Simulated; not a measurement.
# Br6C2H2, r2SCANh: a self-consistent calculation at fixed positions

Program: an electronic-structure code (development build), plane waves with its own PAW datasets. The cell matches entry 1504397 of the Crystallography Open Database, at 1.046 times its volume per atom.

## Input

Lengths are in Å, energies in eV and positions fractional. Keys for the starting density, mixing and convergence are left out.

```yaml
crystal:
  lattice:
    - [6.407903, 0.0, 0.0]
    - [-3.203951, 5.549411, 0.0]
    - [0.0, 0.0, 7.259765]
  atoms:
    - { symbol: Br, position: [0.69166, 0.63432, 0.0] }
    - { symbol: Br, position: [0.05734, 0.69166, 0.5] }
    - { symbol: Br, position: [0.36568, 0.05734, 0.0] }
    - { symbol: Br, position: [0.30834, 0.36568, 0.5] }
    - { symbol: Br, position: [0.94266, 0.30834, 0.0] }
    - { symbol: Br, position: [0.63432, 0.94266, 0.5] }
    - { symbol: C, position: [0.6667, 0.3333, 0.08] }
    - { symbol: C, position: [0.3334, 0.6667, 0.58] }
    - { symbol: H, position: [0.6667, 0.3333, 0.231] }
    - { symbol: H, position: [0.3334, 0.6667, 0.731] }
kpoints:
  mp_grid: { grid: [2, 2, 2], shift: [0, 0, 0] }
magnetization:
  spin_polarized: false
scf:
  occupations: { method: methfessel_paxton, width: 0.1655 }
hamiltonian:
  pseudopotentials: { kind: paw }
  xc: r2scanh
basis:
  ecutwfc: 500
```

## Result

The hybrid ran on the mesh above. Its free energy and density were then corrected to a 3×3×3 mesh, by adding the change that an r2SCAN run showed between the two meshes.

- Free energy: -17290.5279 eV per cell, -1729.0528 eV per atom (its zero depends on the PAW datasets)
- Valence electrons: 52
- k-points at the start of the run: 8
- Spin: not polarised

Electrons near each atom are the smooth valence density's integral over a sphere (radii in Å: Br 1.40, C 1.06, H 0.66). The spheres may overlap, only waves up to 11 Å⁻¹ are summed, and the values aren't ionic charges.

| Atom | Electrons |
|---|---|
| Br 1 | 6.17 |
| Br 2 | 6.17 |
| Br 3 | 6.17 |
| Br 4 | 6.17 |
| Br 5 | 6.17 |
| Br 6 | 6.17 |
| C 7 | 4.01 |
| C 8 | 4.01 |
| H 9 | 0.87 |
| H 10 | 0.87 |

Long-wave Fourier components of the smooth valence density, as its integral over the cell times exp(-iG·r), in electrons:

| h k l | d, Å | Re | Im |
|---|---|---|---|
| 0 1 0 | 5.549 | -5.03 | 0.00 |
| 1 0 0 | 5.549 | -5.04 | 0.00 |
| 1 -1 0 | 5.549 | -5.04 | 0.00 |
| 0 1 1 | 4.409 | -3.67 | -9.55 |
| 0 1 -1 | 4.409 | 3.67 | -9.55 |
| 1 0 1 | 4.409 | 3.67 | 9.55 |
| 1 0 -1 | 4.409 | -3.66 | 9.56 |
| 1 -1 1 | 4.409 | -3.67 | -9.55 |
| 1 -1 -1 | 4.409 | 3.66 | -9.56 |
| 0 0 2 | 3.630 | 23.6 | -5.04 |
| 1 1 0 | 3.204 | -2.67 | 0.00 |
| 1 -2 0 | 3.204 | -2.67 | 0.00 |
| 2 -1 0 | 3.204 | -2.67 | 0.00 |
| 0 1 2 | 3.038 | -1.10 | 1.95 |

This state isn't known to be the ground state.
